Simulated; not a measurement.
# TbH4O, a composed functional: a self-consistent calculation at fixed positions

Program: an electronic-structure code (development build), plane waves with its own PAW datasets. The system is an isolated atom, molecule or cluster in a periodic box.

## Input

Lengths are in Å, energies in eV and positions fractional. Keys for the starting density, mixing and convergence are left out.

```yaml
crystal:
  lattice:
    - [11.763273, 0.0, 0.0]
    - [0.0, 12.433187, 0.0]
    - [0.0, 0.0, 12.027138]
  atoms:
    - { symbol: Tb, position: [0.465007482, 0.497810748, 0.480626531], spin: 6 }
    - { symbol: H, position: [0.653351493, 0.480239362, 0.428676607] }
    - { symbol: H, position: [0.346648507, 0.461230049, 0.339043351] }
    - { symbol: H, position: [0.434089934, 0.672029286, 0.541249037] }
    - { symbol: O, position: [0.427104408, 0.375095964, 0.640712961] }
    - { symbol: H, position: [0.491879704, 0.327970714, 0.660956649] }
kpoints:
  mp_grid: { grid: [1, 1, 1], shift: [0.0, 0.0, 0.0] }
magnetization:
  spin_polarized: true
scf:
  occupations: { method: gaussian, width: 0.1769 }
hamiltonian:
  pseudopotentials: { kind: paw }
  xc: { exchange: rpbe, correlation: lyp }
basis:
  ecutwfc: 420
```

## Result

- Free energy: -10577.6034 eV per cell, -1762.9339 eV per atom (its zero depends on the PAW datasets)
- Energy extrapolated to zero smearing: -10577.5592 eV per cell
- Valence electrons: 29
- k-points at the start of the run: 1
- Spin: collinear
- Total spin moment of the cell: about 7.0 μB

Electrons near each atom are the smooth valence density's integral over a sphere (radii in Å: Tb 1.40, H 0.66, O 0.95). The spheres may overlap, only waves up to 11 Å⁻¹ are summed, and the values aren't ionic charges. The spin moments are the program's own, from other spheres that don't overlap.

| Atom | Electrons | Spin moment, μB |
|---|---|---|
| Tb 1 | 16.46 | 5.80 |
| H 2 | 0.57 | 0.21 |
| H 3 | 0.58 | 0.20 |
| H 4 | 0.56 | 0.23 |
| O 5 | 5.67 | 0.05 |
| H 6 | 0.99 | 0.00 |

Long-wave Fourier components of the smooth valence density, as its integral over the cell times exp(-iG·r), in electrons:

| h k l | d, Å | Re | Im |
|---|---|---|---|
| 0 1 0 | 12.433 | -25.2 | -4.83 |
| 0 0 1 | 12.027 | -24.5 | 2.26 |
| 1 0 0 | 11.763 | -25.8 | -7.12 |
| 0 1 1 | 8.645 | 25.2 | 2.30 |
| 0 1 -1 | 8.645 | 18.4 | 3.05 |
| 1 1 0 | 8.545 | 20.7 | 9.95 |
| 1 -1 0 | 8.545 | 24.2 | 1.67 |
| 1 0 1 | 8.410 | 23.6 | 3.07 |
| 1 0 -1 | 8.410 | 20.6 | 7.86 |
| 1 1 1 | 6.966 | -22.6 | -7.44 |
| 1 1 -1 | 6.966 | -15.0 | -6.26 |
| 1 -1 1 | 6.966 | -18.3 | -0.30 |
| 1 -1 -1 | 6.966 | -23.0 | -4.25 |
| 0 2 0 | 6.217 | 16.9 | 6.91 |

This state isn't known to be the ground state.
